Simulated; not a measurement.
# ZrF6Cs2, PBE: a self-consistent calculation at fixed positions

Program: an electronic-structure code (development build), plane waves with its own PAW datasets. The cell is disordered. It was generated, and needn't be a real material.

## Input

Lengths are in Å, energies in eV and positions fractional. Keys for the starting density, mixing and convergence are left out.

```yaml
crystal:
  lattice:
    - [5.259543, -3.861877, -0.405335]
    - [1.913489, 6.269316, 1.232578]
    - [-0.427573, 1.429188, 5.307693]
  atoms:
    - { symbol: Zr, position: [0.733979, 0.905989, 0.216936] }
    - { symbol: F, position: [0.679974, 0.626761, 0.989723] }
    - { symbol: F, position: [0.293434, 0.985696, 0.295787] }
    - { symbol: F, position: [0.819065, 0.356925, 0.251362] }
    - { symbol: F, position: [0.900621, 0.307631, 0.596782] }
    - { symbol: F, position: [0.629366, 0.120186, 0.430092] }
    - { symbol: F, position: [0.540124, 0.344882, 0.149882] }
    - { symbol: Cs, position: [0.405828, 0.346393, 0.604855] }
    - { symbol: Cs, position: [0.097933, 0.665302, 0.845574] }
kpoints:
  mp_grid: { grid: [3, 3, 4], shift: [0.5, 0.0, 0.5] }
magnetization:
  spin_polarized: false
scf:
  occupations: { method: gaussian, width: 0.1701 }
  lower_state_search: "off"
hamiltonian:
  pseudopotentials: { kind: paw }
  xc: pbe
basis:
  ecutwfc: 420
```

## Result

- Free energy: -20363.3899 eV per cell, -2262.5989 eV per atom (its zero depends on the PAW datasets)
- Energy extrapolated to zero smearing: -20363.2850 eV per cell
- Valence electrons: 72
- k-points at the start of the run: 18
- Spin: not polarised

Electrons near each atom are the smooth valence density's integral over a sphere (radii in Å: Zr 1.40, F 0.96, Cs 1.40). The spheres may overlap, only waves up to 11 Å⁻¹ are summed, and the values aren't ionic charges.

| Atom | Electrons |
|---|---|
| Zr 1 | 9.56 |
| F 2 | 6.62 |
| F 3 | 6.57 |
| F 4 | 6.62 |
| F 5 | 6.59 |
| F 6 | 6.61 |
| F 7 | 6.63 |
| Cs 8 | 6.69 |
| Cs 9 | 6.69 |

Long-wave Fourier components of the smooth valence density, as its integral over the cell times exp(-iG·r), in electrons:

| h k l | d, Å | Re | Im |
|---|---|---|---|
| 1 0 0 | 6.075 | -8.44 | 17.8 |
| 0 1 0 | 5.910 | -2.48 | -10.6 |
| 0 0 1 | 4.987 | -2.38 | -16.5 |
| 1 -1 0 | 4.912 | -7.99 | -8.67 |
| 0 1 1 | 4.670 | -12.4 | 3.42 |
| 1 -1 -1 | 4.571 | 16.0 | -7.16 |
| 1 0 -1 | 4.206 | -12.6 | -6.66 |
| 1 1 0 | 3.780 | 1.14 | 1.35 |
| 1 0 1 | 3.579 | 8.94 | 12.3 |
| 0 1 -1 | 3.300 | -4.14 | 24.4 |
| 1 -2 -1 | 3.220 | 9.36 | 18.8 |
| 1 1 1 | 3.194 | -2.75 | -1.83 |
| 2 -1 -1 | 3.099 | -1.17 | 10.9 |
| 2 0 0 | 3.038 | -9.18 | -1.26 |

This state isn't known to be the ground state.
